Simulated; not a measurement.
# Ir, a composed functional: a self-consistent calculation at fixed positions

Program: an electronic-structure code (development build), plane waves with its own PAW datasets. The system is an isolated atom, molecule or cluster in a periodic box.

## Input

Lengths are in Å, energies in eV and positions fractional. Keys for the starting density, mixing and convergence are left out.

```yaml
crystal:
  lattice:
    - [8.078877, 0.0, 0.0]
    - [0.0, 8.078877, 0.0]
    - [0.0, 0.0, 8.078877]
  atoms:
    - { symbol: Ir, position: [0.5, 0.5, 0.5], spin: 3.0 }
kpoints:
  mp_grid: { grid: [1, 1, 1], shift: [0, 0, 0] }
magnetization:
  spin_polarized: true
scf:
  occupations: { method: gaussian, width: 0.018 }
hamiltonian:
  pseudopotentials: { kind: paw }
  xc:
    exchange: hjs_pbesol
    correlation: pbesol
    exx: { coeff: 0.174, omega: 0.225 }
basis:
  ecutwfc: 420
```

## Result

- Free energy: -11817.0134 eV per cell, -11817.0134 eV per atom (its zero depends on the PAW datasets)
- Energy extrapolated to zero smearing: -11817.0134 eV per cell
- Valence electrons: 17
- k-points at the start of the run: 1
- Spin: collinear
- Total spin moment of the cell: about 3.0 μB

Electrons near each atom are the smooth valence density's integral over a sphere (radii in Å: Ir 1.40). The spheres may overlap, only waves up to 11 Å⁻¹ are summed, and the values aren't ionic charges. The spin moments are the program's own, from other spheres that don't overlap.

| Atom | Electrons | Spin moment, μB |
|---|---|---|
| Ir 1 | 15.37 | 2.99 |

Long-wave Fourier components of the smooth valence density, as its integral over the cell times exp(-iG·r), in electrons:

| h k l | d, Å | Re | Im |
|---|---|---|---|
| 0 0 1 | 8.079 | -15.6 | 0.00 |
| 0 1 0 | 8.079 | -15.6 | 0.00 |
| 1 0 0 | 8.079 | -15.6 | 0.00 |
| 0 1 1 | 5.713 | 14.4 | 0.00 |
| 0 1 -1 | 5.713 | 14.4 | 0.00 |
| 1 0 1 | 5.713 | 14.4 | 0.00 |
| 1 0 -1 | 5.713 | 14.4 | 0.00 |
| 1 1 0 | 5.713 | 14.4 | 0.00 |
| 1 -1 0 | 5.713 | 14.4 | 0.00 |
| 1 1 1 | 4.664 | -13.4 | 0.00 |
| 1 1 -1 | 4.664 | -13.4 | 0.00 |
| 1 -1 1 | 4.664 | -13.4 | 0.00 |
| 1 -1 -1 | 4.664 | -13.4 | 0.00 |
| 0 0 2 | 4.039 | 12.5 | 0.00 |

This state isn't known to be the ground state.
